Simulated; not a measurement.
# Ni4Ta4B7Si, r2SCAN: a self-consistent calculation at fixed positions

Program: an electronic-structure code (development build), plane waves with its own PAW datasets. The cell is a crystal's, with a point defect. It was generated, and needn't be a real material.

## Input

Lengths are in Å, energies in eV and positions fractional. Keys for the starting density, mixing and convergence are left out.

```yaml
crystal:
  lattice:
    - [6.139681, -0.200432, 0.094119]
    - [-0.102986, 3.343843, 0.004383]
    - [0.127305, 0.011538, 8.505049]
  atoms:
    - { symbol: Ni, position: [0.984429, 0.294994, 0.623429] }
    - { symbol: Ni, position: [0.488196, 0.756811, 0.091598] }
    - { symbol: Ni, position: [0.508439, 0.198822, 0.886152] }
    - { symbol: Ni, position: [0.997499, 0.754407, 0.364394] }
    - { symbol: Ta, position: [0.12091, 0.268963, 0.114589] }
    - { symbol: Ta, position: [0.321235, 0.678437, 0.6229] }
    - { symbol: Ta, position: [0.654518, 0.253093, 0.377896] }
    - { symbol: Ta, position: [0.878698, 0.745191, 0.866525] }
    - { symbol: B, position: [0.167642, 0.260579, 0.846518] }
    - { symbol: B, position: [0.311333, 0.703878, 0.361575] }
    - { symbol: B, position: [0.685442, 0.269783, 0.650369] }
    - { symbol: B, position: [0.810812, 0.748067, 0.164505] }
    - { symbol: Si, position: [0.25543, 0.261286, 0.409459] }
    - { symbol: B, position: [0.243665, 0.755669, 0.892236] }
    - { symbol: B, position: [0.729485, 0.245114, 0.090255] }
    - { symbol: B, position: [0.760389, 0.741844, 0.583461] }
kpoints:
  mp_grid: { grid: [3, 5, 2], shift: [0.0, 0.0, 0.0] }
magnetization:
  spin_polarized: false
scf:
  occupations: { method: fermi_dirac }
  lower_state_search: "off"
hamiltonian:
  pseudopotentials: { kind: paw }
  xc: r2scan
basis:
  ecutwfc: 500
```

## Result

- Free energy: -64894.9908 eV per cell, -4055.9369 eV per atom (its zero depends on the PAW datasets)
- Energy extrapolated to zero smearing: -64894.8854 eV per cell
- Valence electrons: 149
- k-points at the start of the run: 16
- Spin: not polarised

Electrons near each atom are the smooth valence density's integral over a sphere (radii in Å: Ni 1.38, Ta 1.40, B 1.15, Si 1.40). The spheres may overlap, only waves up to 11 Å⁻¹ are summed, and the values aren't ionic charges.

| Atom | Electrons |
|---|---|
| Ni 1 | 18.55 |
| Ni 2 | 18.02 |
| Ni 3 | 18.06 |
| Ni 4 | 18.42 |
| Ta 5 | 11.21 |
| Ta 6 | 11.44 |
| Ta 7 | 11.26 |
| Ta 8 | 11.22 |
| B 9 | 3.26 |
| B 10 | 3.68 |
| B 11 | 3.26 |
| B 12 | 3.07 |
| Si 13 | 5.16 |
| B 14 | 3.22 |
| B 15 | 3.03 |
| B 16 | 3.09 |

Long-wave Fourier components of the smooth valence density, as its integral over the cell times exp(-iG·r), in electrons:

| h k l | d, Å | Re | Im |
|---|---|---|---|
| 0 0 1 | 8.502 | 2.41 | 1.84 |
| 1 0 0 | 6.128 | 4.94 | 0.30 |
| 1 0 1 | 5.045 | -28.1 | -1.99 |
| 1 0 -1 | 4.901 | -28.9 | -0.47 |
| 0 0 2 | 4.251 | 8.15 | 1.72 |
| 1 0 2 | 3.544 | -22.6 | -3.45 |
| 1 0 -2 | 3.444 | 2.22 | 0.34 |
| 0 1 0 | 3.339 | -3.92 | 0.76 |
| 0 1 1 | 3.112 | 27.6 | -0.34 |
| 0 1 -1 | 3.103 | -10.7 | 3.49 |
| 2 0 0 | 3.064 | 39.5 | 2.21 |
| 1 -1 0 | 3.013 | -12.5 | 1.78 |
| 2 0 1 | 2.911 | -4.36 | -2.74 |
| 1 1 0 | 2.857 | -2.64 | 4.14 |

This state isn't known to be the ground state.
